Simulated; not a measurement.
# Rh3Ge3Gd3, PBE: a self-consistent calculation at fixed positions

Program: an electronic-structure code (development build), plane waves with its own PAW datasets. The cell is a known structure type with other elements put in, then strained and with its atoms displaced. It was generated, and needn't be a real material.

## Input

Lengths are in Å, energies in eV and positions fractional. Keys for the starting density, mixing and convergence are left out.

```yaml
crystal:
  lattice:
    - [7.244285, 0.000403, 0.018807]
    - [-3.621793, 6.278633, -0.014677]
    - [0.009655, -0.003126, 3.713935]
  atoms:
    - { symbol: Rh, position: [0.647695, 0.336034, 0.499435] }
    - { symbol: Rh, position: [0.330576, 0.674626, 0.52532] }
    - { symbol: Ge, position: [0.264137, 0.980881, 0.493972] }
    - { symbol: Ge, position: [0.763716, 0.754422, 0.508557] }
    - { symbol: Ge, position: [0.995425, 0.280213, 0.48099] }
    - { symbol: Rh, position: [0.990443, 0.010843, 0.984257] }
    - { symbol: Gd, position: [0.583742, 0.991168, 0.032631] }
    - { symbol: Gd, position: [0.385025, 0.394412, 0.032219] }
    - { symbol: Gd, position: [0.998086, 0.592141, 0.995307] }
kpoints:
  mp_grid: { grid: [3, 3, 5], shift: [0.5, 0.0, 0.5] }
magnetization:
  spin_polarized: false
scf:
  occupations: { method: fermi_dirac }
  lower_state_search: "off"
hamiltonian:
  pseudopotentials: { kind: paw }
  xc: pbe
basis:
  ecutwfc: 420
```

## Result

- Free energy: -60076.4742 eV per cell, -6675.1638 eV per atom (its zero depends on the PAW datasets)
- Energy extrapolated to zero smearing: -60075.3090 eV per cell
- Valence electrons: 147
- k-points at the start of the run: 23
- Spin: not polarised

Electrons near each atom are the smooth valence density's integral over a sphere (radii in Å: Rh 1.40, Ge 1.40, Gd 1.40). The spheres may overlap, only waves up to 11 Å⁻¹ are summed, and the values aren't ionic charges.

| Atom | Electrons |
|---|---|
| Rh 1 | 16.33 |
| Rh 2 | 16.45 |
| Ge 3 | 13.06 |
| Ge 4 | 13.01 |
| Ge 5 | 13.04 |
| Rh 6 | 16.37 |
| Gd 7 | 16.04 |
| Gd 8 | 16.01 |
| Gd 9 | 16.04 |

Long-wave Fourier components of the smooth valence density, as its integral over the cell times exp(-iG·r), in electrons:

| h k l | d, Å | Re | Im |
|---|---|---|---|
| 0 1 0 | 6.279 | 1.17 | 0.99 |
| 1 0 0 | 6.275 | 1.73 | -2.13 |
| 1 -1 0 | 6.275 | -2.30 | 0.52 |
| 0 0 1 | 3.714 | -8.12 | -2.60 |
| 1 1 0 | 3.624 | 5.99 | 4.82 |
| 1 -2 0 | 3.624 | 7.87 | 6.13 |
| 2 -1 0 | 3.622 | 11.8 | 4.17 |
| 1 -1 1 | 3.204 | 9.24 | 4.15 |
| 1 0 1 | 3.201 | 7.42 | 2.66 |
| 0 1 -1 | 3.199 | 11.5 | -1.88 |
| 0 1 1 | 3.194 | 2.19 | -3.04 |
| 1 0 -1 | 3.191 | 6.78 | -3.62 |
| 1 -1 -1 | 3.189 | 7.79 | 3.33 |
| 0 2 0 | 3.139 | 7.67 | 7.71 |

This state isn't known to be the ground state.
